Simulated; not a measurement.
# Ag3BO3Se4La2Rb2, a composed functional: a self-consistent calculation at fixed positions

Program: an electronic-structure code (development build), plane waves with its own PAW datasets. The cell is a stack of two films. It was generated, and needn't be a real material.

## Input

Lengths are in Å, energies in eV and positions fractional. Keys for the starting density, mixing and convergence are left out.

```yaml
crystal:
  lattice:
    - [5.064321, 0.035953, -0.041984]
    - [-2.338276, 4.557719, 0.058142]
    - [-0.133489, 0.138583, 16.35]
  atoms:
    - { symbol: Ag, position: [0.844949, 0.476971, 0.143779] }
    - { symbol: Ag, position: [0.352942, 0.982182, 0.144697] }
    - { symbol: Ag, position: [0.765909, 0.883436, 0.016607] }
    - { symbol: B, position: [0.268741, 0.400324, 0.017989] }
    - { symbol: O, position: [0.147152, 0.144131, 0.054428] }
    - { symbol: O, position: [0.691433, 0.686942, 0.234458] }
    - { symbol: O, position: [0.124606, 0.524258, 0.020193] }
    - { symbol: Se, position: [0.145665, 0.147889, 0.577469] }
    - { symbol: Se, position: [0.808322, 0.488224, 0.932674] }
    - { symbol: Se, position: [0.807595, 0.519595, 0.435139] }
    - { symbol: Se, position: [0.488928, 0.829414, 0.790635] }
    - { symbol: La, position: [0.506109, 0.848686, 0.50675] }
    - { symbol: La, position: [0.151435, 0.14829, 0.866822] }
    - { symbol: Rb, position: [0.154138, 0.135015, 0.325113] }
    - { symbol: Rb, position: [0.827174, 0.478987, 0.688201] }
kpoints:
  mp_grid: { grid: [4, 4, 2], shift: [0.0, 0.5, 0.5] }
magnetization:
  spin_polarized: false
scf:
  occupations: { method: fermi_dirac }
  lower_state_search: "off"
hamiltonian:
  pseudopotentials: { kind: paw }
  xc: { exchange: r2scan, correlation: pbe }
basis:
  ecutwfc: 500
```

## Result

- Free energy: -65670.6710 eV per cell, -4378.0447 eV per atom (its zero depends on the PAW datasets)
- Energy extrapolated to zero smearing: -65670.6351 eV per cell
- Valence electrons: 182
- k-points at the start of the run: 16
- Spin: not polarised

Electrons near each atom are the smooth valence density's integral over a sphere (radii in Å: Ag 1.40, B 1.15, O 0.95, Se 1.40, La 1.40, Rb 1.40). The spheres may overlap, only waves up to 11 Å⁻¹ are summed, and the values aren't ionic charges.

| Atom | Electrons |
|---|---|
| Ag 1 | 17.98 |
| Ag 2 | 17.96 |
| Ag 3 | 18.33 |
| B 4 | 5.76 |
| O 5 | 6.02 |
| O 6 | 5.39 |
| O 7 | 6.08 |
| Se 8 | 15.06 |
| Se 9 | 15.13 |
| Se 10 | 15.05 |
| Se 11 | 15.03 |
| La 12 | 8.03 |
| La 13 | 8.10 |
| Rb 14 | 7.48 |
| Rb 15 | 7.49 |

Long-wave Fourier components of the smooth valence density, as its integral over the cell times exp(-iG·r), in electrons:

| h k l | d, Å | Re | Im |
|---|---|---|---|
| 0 0 1 | 16.347 | 35.8 | -9.01 |
| 0 0 2 | 8.173 | 29.5 | -18.7 |
| 0 0 3 | 5.449 | -18.8 | -12.8 |
| 0 1 0 | 4.574 | -0.52 | 6.84 |
| 1 0 0 | 4.522 | 13.5 | 20.0 |
| 0 1 1 | 4.424 | 0.91 | 14.4 |
| 0 1 -1 | 4.385 | 2.38 | 5.77 |
| 1 0 -1 | 4.366 | -2.29 | 18.2 |
| 1 0 1 | 4.351 | 7.98 | 5.79 |
| 1 -1 0 | 4.336 | 0.96 | -21.9 |
| 1 -1 -1 | 4.215 | 14.8 | -1.39 |
| 1 -1 1 | 4.168 | -32.0 | 4.13 |
| 0 0 4 | 4.087 | -2.78 | 2.25 |
| 0 1 2 | 4.021 | -11.2 | -20.0 |

This state isn't known to be the ground state.
